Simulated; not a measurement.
# Br, PBE: a self-consistent calculation at fixed positions

Program: an electronic-structure code (development build), plane waves with its own PAW datasets. The system is an isolated atom, molecule or cluster in a periodic box.

## Input

Lengths are in Å, energies in eV and positions fractional. Keys for the starting density, mixing and convergence are left out.

```yaml
crystal:
  lattice:
    - [9.325794, 0.0, 0.0]
    - [0.0, 9.409631, 0.0]
    - [0.0, 0.0, 6.846876]
  atoms:
    - { symbol: Br, position: [0.083456, 0.741705, 0.613814] }
kpoints:
  mp_grid: { grid: [1, 1, 1], shift: [0.0, 0.0, 0.0] }
magnetization:
  spin_polarized: false
scf:
  occupations: { method: fermi_dirac }
  lower_state_search: "off"
hamiltonian:
  pseudopotentials: { kind: paw }
  xc: pbe
basis:
  ecutwfc: 420
```

## Result

- Free energy: -2781.8146 eV per cell, -2781.8146 eV per atom (its zero depends on the PAW datasets)
- Energy extrapolated to zero smearing: -2781.6795 eV per cell
- Valence electrons: 7
- k-points at the start of the run: 1
- Spin: not polarised

Electrons near each atom are the smooth valence density's integral over a sphere (radii in Å: Br 1.40). The spheres may overlap, only waves up to 11 Å⁻¹ are summed, and the values aren't ionic charges.

| Atom | Electrons |
|---|---|
| Br 1 | 5.71 |

Long-wave Fourier components of the smooth valence density, as its integral over the cell times exp(-iG·r), in electrons:

| h k l | d, Å | Re | Im |
|---|---|---|---|
| 0 1 0 | 9.410 | -0.33 | 6.35 |
| 1 0 0 | 9.326 | 5.49 | -3.18 |
| 0 0 1 | 6.847 | -4.41 | 3.83 |
| 1 1 0 | 6.624 | 2.62 | 5.14 |
| 1 -1 0 | 6.624 | -3.14 | -4.83 |
| 0 1 1 | 5.536 | -3.27 | -4.19 |
| 0 1 -1 | 5.536 | 3.69 | -3.83 |
| 1 0 1 | 5.519 | -1.73 | 5.02 |
| 1 0 -1 | 5.519 | -5.21 | -1.01 |
| 1 1 1 | 4.761 | -4.48 | -1.81 |
| 1 1 -1 | 4.761 | 1.16 | -4.69 |
| 1 -1 1 | 4.761 | 4.64 | 1.33 |
| 1 -1 -1 | 4.761 | -0.67 | 4.78 |
| 0 2 0 | 4.705 | -4.76 | -0.50 |

This state isn't known to be the ground state.
